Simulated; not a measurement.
# Ir2As2S2, PBE: a self-consistent calculation at fixed positions

Program: an electronic-structure code (development build), plane waves with its own PAW datasets. The cell is a known structure type with other elements put in, then strained and with its atoms displaced. It was generated, and needn't be a real material.

## Input

Lengths are in Å, energies in eV and positions fractional. Keys for the starting density, mixing and convergence are left out.

```yaml
crystal:
  lattice:
    - [4.648459, 0.009257, 0.004738]
    - [0.011126, 5.568482, 0.032692]
    - [-0.00841, 0.019882, 3.486696]
  atoms:
    - { symbol: Ir, position: [0.249608, 0.004133, 0.235693] }
    - { symbol: Ir, position: [0.760001, 0.50916, 0.750273] }
    - { symbol: As, position: [0.05941, 0.365498, 0.236841] }
    - { symbol: As, position: [0.946379, 0.877825, 0.759599] }
    - { symbol: S, position: [0.448862, 0.627169, 0.252382] }
    - { symbol: S, position: [0.563598, 0.118061, 0.776182] }
kpoints:
  mp_grid: { grid: [4, 3, 5], shift: [0.5, 0.5, 0.0] }
magnetization:
  spin_polarized: false
scf:
  occupations: { method: fermi_dirac }
  lower_state_search: "off"
hamiltonian:
  pseudopotentials: { kind: paw }
  xc: pbe
basis:
  ecutwfc: 420
```

## Result

- Free energy: -35388.4841 eV per cell, -5898.0807 eV per atom (its zero depends on the PAW datasets)
- Energy extrapolated to zero smearing: -35388.4835 eV per cell
- Valence electrons: 76
- k-points at the start of the run: 30
- Spin: not polarised

Electrons near each atom are the smooth valence density's integral over a sphere (radii in Å: Ir 1.40, As 1.40, S 1.32). The spheres may overlap, only waves up to 11 Å⁻¹ are summed, and the values aren't ionic charges.

| Atom | Electrons |
|---|---|
| Ir 1 | 16.78 |
| Ir 2 | 16.65 |
| As 3 | 14.87 |
| As 4 | 14.93 |
| S 5 | 5.78 |
| S 6 | 5.81 |

Long-wave Fourier components of the smooth valence density, as its integral over the cell times exp(-iG·r), in electrons:

| h k l | d, Å | Re | Im |
|---|---|---|---|
| 0 1 0 | 5.568 | 0.91 | -0.05 |
| 1 0 0 | 4.648 | 16.4 | -0.15 |
| 1 1 0 | 3.575 | -5.03 | -16.7 |
| 1 -1 0 | 3.561 | 4.86 | -15.5 |
| 0 0 1 | 3.486 | 3.07 | 0.02 |
| 0 1 1 | 2.970 | -10.6 | -2.87 |
| 0 1 -1 | 2.940 | 12.7 | 1.77 |
| 1 0 -1 | 2.791 | 27.6 | -1.56 |
| 1 0 1 | 2.787 | -25.7 | 0.01 |
| 0 2 0 | 2.784 | 17.8 | 12.9 |
| 1 1 1 | 2.504 | -14.8 | 8.21 |
| 1 -1 -1 | 2.502 | -14.1 | -8.64 |
| 1 1 -1 | 2.488 | 13.6 | -8.93 |
| 1 -1 1 | 2.481 | 13.9 | 7.78 |

This state isn't known to be the ground state.
